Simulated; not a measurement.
# Si2Pr, r2SCAN +U: a self-consistent calculation at fixed positions

Program: an electronic-structure code (development build), plane waves with its own PAW datasets. The cell is a known structure type with other elements put in, at an estimated volume. It was generated, and needn't be a real material.

## Input

Lengths are in Å, energies in eV and positions fractional. Keys for the starting density, mixing and convergence are left out.

```yaml
crystal:
  lattice:
    - [1.975402, 3.421493, 0.0]
    - [-1.975402, 3.421493, 0.0]
    - [0.0, 0.0, 4.252083]
  atoms:
    - { symbol: Si, position: [0.3333, 0.3334, 0.5] }
    - { symbol: Si, position: [0.6666, 0.6667, 0.5] }
    - { symbol: Pr, position: [0.0, 0.0, 0.0] }
kpoints:
  mp_grid: { grid: [5, 5, 4], shift: [0.0, 0.0, 0.5] }
magnetization:
  spin_polarized: false
scf:
  occupations: { method: gaussian, width: 0.098 }
hamiltonian:
  pseudopotentials: { kind: paw }
  xc: r2scan
  hubbard:
    projectors: all-electron-ortho-atomic
    sites: [{ species: Pr, l: f, u_eff: 3.07 }]
basis:
  ecutwfc: 500
```

## Result

- Free energy: -8226.4895 eV per cell, -2742.1632 eV per atom (its zero depends on the PAW datasets)
- Energy extrapolated to zero smearing: -8226.4847 eV per cell
- Valence electrons: 21
- k-points at the start of the run: 18
- Spin: not polarised

Electrons near each atom are the smooth valence density's integral over a sphere (radii in Å: Si 1.40, Pr 1.40). The spheres may overlap, only waves up to 11 Å⁻¹ are summed, and the values aren't ionic charges.

| Atom | Electrons |
|---|---|
| Si 1 | 3.79 |
| Si 2 | 3.79 |
| Pr 3 | 10.48 |

Eigenvalues of the Hubbard occupation matrices (for one spin):

- Pr 3 4f: 0.01 0.01 0.01 0.01 0.02 0.04 0.97

Long-wave Fourier components of the smooth valence density, as the integral over the cell of the density times exp(-iG·r), in electrons:

| h k l | d, Å | Re | Im |
|---|---|---|---|
| 0 0 1 | 4.252 | 3.94 | 0.00 |
| 0 1 0 | 3.421 | 5.07 | 0.00 |
| 1 0 0 | 3.421 | 5.07 | 0.00 |
| 1 1 0 | 3.421 | 5.07 | 0.00 |
| 0 1 1 | 2.666 | 5.31 | 0.00 |
| 0 1 -1 | 2.666 | 5.31 | 0.00 |
| 1 0 1 | 2.666 | 5.31 | 0.00 |
| 1 0 -1 | 2.666 | 5.31 | 0.00 |
| 1 1 1 | 2.666 | 5.28 | 0.00 |
| 1 1 -1 | 2.666 | 5.28 | 0.00 |
| 0 0 2 | 2.126 | 3.01 | 0.00 |
| 1 -1 0 | 1.975 | 2.21 | 0.00 |
| 1 2 0 | 1.975 | 2.33 | 0.00 |
| 2 1 0 | 1.975 | 2.33 | 0.00 |

A later search on this cell and these settings reached a lower state, so the state above isn't the ground state. Spin polarisation was switched off, and a magnetic state may lie much lower.
